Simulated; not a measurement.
# Re2O12Sr4Zn2, PBE: a self-consistent calculation at fixed positions

Program: an electronic-structure code (development build), plane waves with its own PAW datasets. The cell is a slab in vacuum. It was generated, and needn't be a real material.

## Input

Lengths are in Å, energies in eV and positions fractional. Keys for the starting density, mixing and convergence are left out.

```yaml
crystal:
  lattice:
    - [5.496152, 0.0, 0.0]
    - [2.635185, 5.133445, 0.0]
    - [0.0, 0.0, 26.15805782]
  atoms:
    - { symbol: Re, position: [0.38707, 0.349047, 0.39365577] }
    - { symbol: Re, position: [0.087731, 0.986261, 0.57438492] }
    - { symbol: O, position: [0.210736, 0.689587, 0.34910578] }
    - { symbol: O, position: [0.924288, 0.307238, 0.52362631] }
    - { symbol: O, position: [0.531783, 0.025104, 0.43150492] }
    - { symbol: O, position: [0.26911, 0.639663, 0.61513118] }
    - { symbol: O, position: [0.26965, 0.140019, 0.34039917] }
    - { symbol: O, position: [0.973888, 0.817886, 0.51925324] }
    - { symbol: O, position: [0.73763, 0.215428, 0.35264555] }
    - { symbol: O, position: [0.419966, 0.869981, 0.53084038] }
    - { symbol: O, position: [0.486818, 0.546228, 0.4413056] }
    - { symbol: O, position: [0.218961, 0.153555, 0.62059258] }
    - { symbol: O, position: [0.035082, 0.481416, 0.42733778] }
    - { symbol: O, position: [0.7389, 0.115786, 0.61026591] }
    - { symbol: Sr, position: [0.08095, 0.988592, 0.44160844] }
    - { symbol: Sr, position: [0.80094, 0.622267, 0.60517621] }
    - { symbol: Sr, position: [0.691857, 0.694555, 0.35031907] }
    - { symbol: Sr, position: [0.450315, 0.312581, 0.52435824] }
    - { symbol: Zn, position: [0.724172, 0.638296, 0.48077417] }
    - { symbol: Zn, position: [0.405937, 0.3091, 0.65960083] }
kpoints:
  mp_grid: { grid: [4, 4, 1], shift: [0.0, 0.5, 0.0] }
magnetization:
  spin_polarized: false
scf:
  occupations: { method: fermi_dirac }
hamiltonian:
  pseudopotentials: { kind: paw }
  xc: pbe
basis:
  ecutwfc: 420
efield:
  axis: 3
  dipole_correction: true
```

## Result

- Free energy: -49367.2517 eV per cell, -2468.3626 eV per atom (its zero depends on the PAW datasets)
- Energy extrapolated to zero smearing: -49367.1324 eV per cell
- Valence electrons: 166
- k-points at the start of the run: 8
- Spin: not polarised

Electrons near each atom are the smooth valence density's integral over a sphere (radii in Å: Re 1.40, O 0.95, Sr 1.40, Zn 1.40). The spheres may overlap, only waves up to 11 Å⁻¹ are summed, and the values aren't ionic charges.

| Atom | Electrons |
|---|---|
| Re 1 | 14.01 |
| Re 2 | 14.13 |
| O 3 | 5.51 |
| O 4 | 5.66 |
| O 5 | 5.68 |
| O 6 | 5.61 |
| O 7 | 5.46 |
| O 8 | 5.66 |
| O 9 | 5.51 |
| O 10 | 5.69 |
| O 11 | 5.77 |
| O 12 | 5.72 |
| O 13 | 5.70 |
| O 14 | 5.66 |
| Sr 15 | 8.06 |
| Sr 16 | 8.02 |
| Sr 17 | 7.98 |
| Sr 18 | 8.03 |
| Zn 19 | 11.65 |
| Zn 20 | 11.34 |

Long-wave Fourier components of the smooth valence density, as its integral over the cell times exp(-iG·r), in electrons:

| h k l | d, Å | Re | Im |
|---|---|---|---|
| 0 0 1 | 26.158 | -134 | -5.22 |
| 0 0 2 | 13.079 | 58.7 | 4.87 |
| 0 0 3 | 8.719 | 9.87 | 0.98 |
| 0 0 4 | 6.540 | -36.2 | -6.40 |
| 0 0 5 | 5.232 | 21.5 | 5.42 |
| 0 1 0 | 5.133 | -3.35 | -9.25 |
| 0 1 1 | 5.037 | 6.08 | 9.33 |
| 0 1 -1 | 5.037 | -2.82 | -2.19 |
| 1 0 0 | 4.889 | -9.47 | -12.2 |
| 1 0 1 | 4.806 | 7.67 | 11.7 |
| 1 0 -1 | 4.806 | 1.00 | 1.78 |
| 1 1 0 | 4.801 | 0.77 | 5.78 |
| 0 1 2 | 4.779 | -1.05 | -3.36 |
| 0 1 -2 | 4.779 | 4.82 | 20.6 |

This state isn't known to be the ground state.
